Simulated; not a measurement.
# LuB2Co3, PBE: a self-consistent calculation at fixed positions

Program: an electronic-structure code (development build), plane waves with its own PAW datasets. The cell matches entry 1510620 of the Crystallography Open Database, at 0.980 times its volume per atom.

## Input

Lengths are in Å, energies in eV and positions fractional. Keys for the starting density, mixing and convergence are left out.

```yaml
crystal:
  lattice:
    - [4.925039, 0.0, 0.0]
    - [-2.462519, 4.265209, 0.0]
    - [0.0, 0.0, 3.014215]
  atoms:
    - { symbol: Lu, position: [0.0, 0.0, 0.0] }
    - { symbol: B, position: [0.3333, 0.6667, 0.0] }
    - { symbol: B, position: [0.6666, 0.3333, 0.0] }
    - { symbol: Co, position: [0.5, 0.0, 0.5] }
    - { symbol: Co, position: [0.5, 0.5, 0.5] }
    - { symbol: Co, position: [0.0, 0.5, 0.5] }
kpoints:
  mp_grid: { grid: [4, 4, 6], shift: [0.0, 0.0, 0.5] }
magnetization:
  spin_polarized: false
scf:
  occupations: { method: fermi_dirac, width: 0.0287 }
  lower_state_search: "off"
hamiltonian:
  pseudopotentials: { kind: paw }
  xc: pbe
basis:
  ecutwfc: 420
```

## Result

- Free energy: -30425.8233 eV per cell, -5070.9706 eV per atom (its zero depends on the PAW datasets)
- Energy extrapolated to zero smearing: -30425.8181 eV per cell
- Valence electrons: 82
- k-points at the start of the run: 21
- Spin: not polarised

Electrons near each atom are the smooth valence density's integral over a sphere (radii in Å: Lu 1.40, B 1.15, Co 1.39). The spheres may overlap, only waves up to 11 Å⁻¹ are summed, and the values aren't ionic charges.

| Atom | Electrons |
|---|---|
| Lu 1 | 22.99 |
| B 2 | 3.12 |
| B 3 | 3.12 |
| Co 4 | 17.48 |
| Co 5 | 17.48 |
| Co 6 | 17.48 |

Long-wave Fourier components of the smooth valence density, as its integral over the cell times exp(-iG·r), in electrons:

| h k l | d, Å | Re | Im |
|---|---|---|---|
| 0 1 0 | 4.265 | 3.77 | 0.00 |
| 1 -1 0 | 4.265 | 3.77 | 0.00 |
| 1 0 0 | 4.265 | 3.77 | 0.00 |
| 0 0 1 | 3.014 | -17.9 | 0.00 |
| 1 1 0 | 2.462 | 5.62 | 0.00 |
| 1 -2 0 | 2.462 | 5.62 | 0.00 |
| 2 -1 0 | 2.462 | 5.62 | 0.00 |
| 0 1 1 | 2.462 | 25.3 | 0.00 |
| 0 1 -1 | 2.462 | 25.3 | 0.00 |
| 1 0 1 | 2.462 | 25.3 | 0.00 |
| 1 0 -1 | 2.462 | 25.3 | 0.00 |
| 1 -1 1 | 2.462 | 25.3 | 0.00 |
| 1 -1 -1 | 2.462 | 25.3 | 0.00 |
| 0 2 0 | 2.133 | 42.8 | 0.00 |

This state isn't known to be the ground state.
